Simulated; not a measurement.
# B4P2Rh10, r2SCAN: a self-consistent calculation at fixed positions

Program: an electronic-structure code (development build), plane waves with its own PAW datasets. The cell is disordered. It was generated, and needn't be a real material.

## Input

Lengths are in Å, energies in eV and positions fractional. Keys for the starting density, mixing and convergence are left out.

```yaml
crystal:
  lattice:
    - [5.234967, 0.493871, -0.438726]
    - [-0.180681, 5.925739, -0.693488]
    - [1.339083, 0.016442, 6.039689]
  atoms:
    - { symbol: B, position: [0.787283, 0.190545, 0.421176] }
    - { symbol: B, position: [0.084979, 0.31312, 0.439019] }
    - { symbol: B, position: [0.856706, 0.61691, 0.580694] }
    - { symbol: B, position: [0.652939, 0.569922, 0.366615] }
    - { symbol: P, position: [0.278073, 0.746076, 0.70583] }
    - { symbol: P, position: [0.040087, 0.503174, 0.808769] }
    - { symbol: Rh, position: [0.206743, 0.626212, 0.358862] }
    - { symbol: Rh, position: [0.905394, 0.327833, 0.119858] }
    - { symbol: Rh, position: [0.205259, 0.003639, 0.227162] }
    - { symbol: Rh, position: [0.381904, 0.261031, 0.970997] }
    - { symbol: Rh, position: [0.872708, 0.750086, 0.131993] }
    - { symbol: Rh, position: [0.439702, 0.377877, 0.591884] }
    - { symbol: Rh, position: [0.538633, 0.925252, 0.466133] }
    - { symbol: Rh, position: [0.11662, 0.107636, 0.694269] }
    - { symbol: Rh, position: [0.460887, 0.665093, 0.001508] }
    - { symbol: Rh, position: [0.715244, 0.942427, 0.822842] }
kpoints:
  mp_grid: { grid: [4, 3, 3], shift: [0.5, 0.0, 0.5] }
magnetization:
  spin_polarized: false
scf:
  occupations: { method: fermi_dirac }
  lower_state_search: "off"
hamiltonian:
  pseudopotentials: { kind: paw }
  xc: r2scan
basis:
  ecutwfc: 500
```

## Result

- Free energy: -66291.4961 eV per cell, -4143.2185 eV per atom (its zero depends on the PAW datasets)
- Energy extrapolated to zero smearing: -66291.3016 eV per cell
- Valence electrons: 192
- k-points at the start of the run: 18
- Spin: not polarised

Electrons near each atom are the smooth valence density's integral over a sphere (radii in Å: B 1.15, P 1.39, Rh 1.40). The spheres may overlap, only waves up to 11 Å⁻¹ are summed, and the values aren't ionic charges.

| Atom | Electrons |
|---|---|
| B 1 | 2.94 |
| B 2 | 3.24 |
| B 3 | 2.99 |
| B 4 | 3.09 |
| P 5 | 5.86 |
| P 6 | 5.67 |
| Rh 7 | 17.03 |
| Rh 8 | 16.70 |
| Rh 9 | 16.73 |
| Rh 10 | 16.61 |
| Rh 11 | 16.79 |
| Rh 12 | 16.99 |
| Rh 13 | 16.87 |
| Rh 14 | 16.88 |
| Rh 15 | 16.76 |
| Rh 16 | 16.54 |

Long-wave Fourier components of the smooth valence density, as its integral over the cell times exp(-iG·r), in electrons:

| h k l | d, Å | Re | Im |
|---|---|---|---|
| 0 0 1 | 6.080 | 9.90 | -8.11 |
| 0 1 0 | 5.904 | 9.10 | 4.36 |
| 1 0 0 | 5.208 | -9.16 | -19.6 |
| 0 1 -1 | 4.537 | -21.7 | -8.94 |
| 1 0 1 | 4.270 | 2.93 | -3.84 |
| 1 1 0 | 4.092 | -10.7 | -0.02 |
| 0 1 1 | 3.987 | 12.0 | 9.37 |
| 1 -1 0 | 3.743 | 15.1 | 10.9 |
| 1 0 -1 | 3.701 | 11.1 | 28.5 |
| 1 -1 1 | 3.488 | 0.01 | 20.9 |
| 1 1 1 | 3.433 | -16.8 | -9.87 |
| 1 1 -1 | 3.358 | 9.11 | -2.67 |
| 0 0 2 | 3.040 | 6.94 | -11.6 |
| 1 -1 -1 | 2.953 | 23.1 | -22.8 |

This state isn't known to be the ground state.
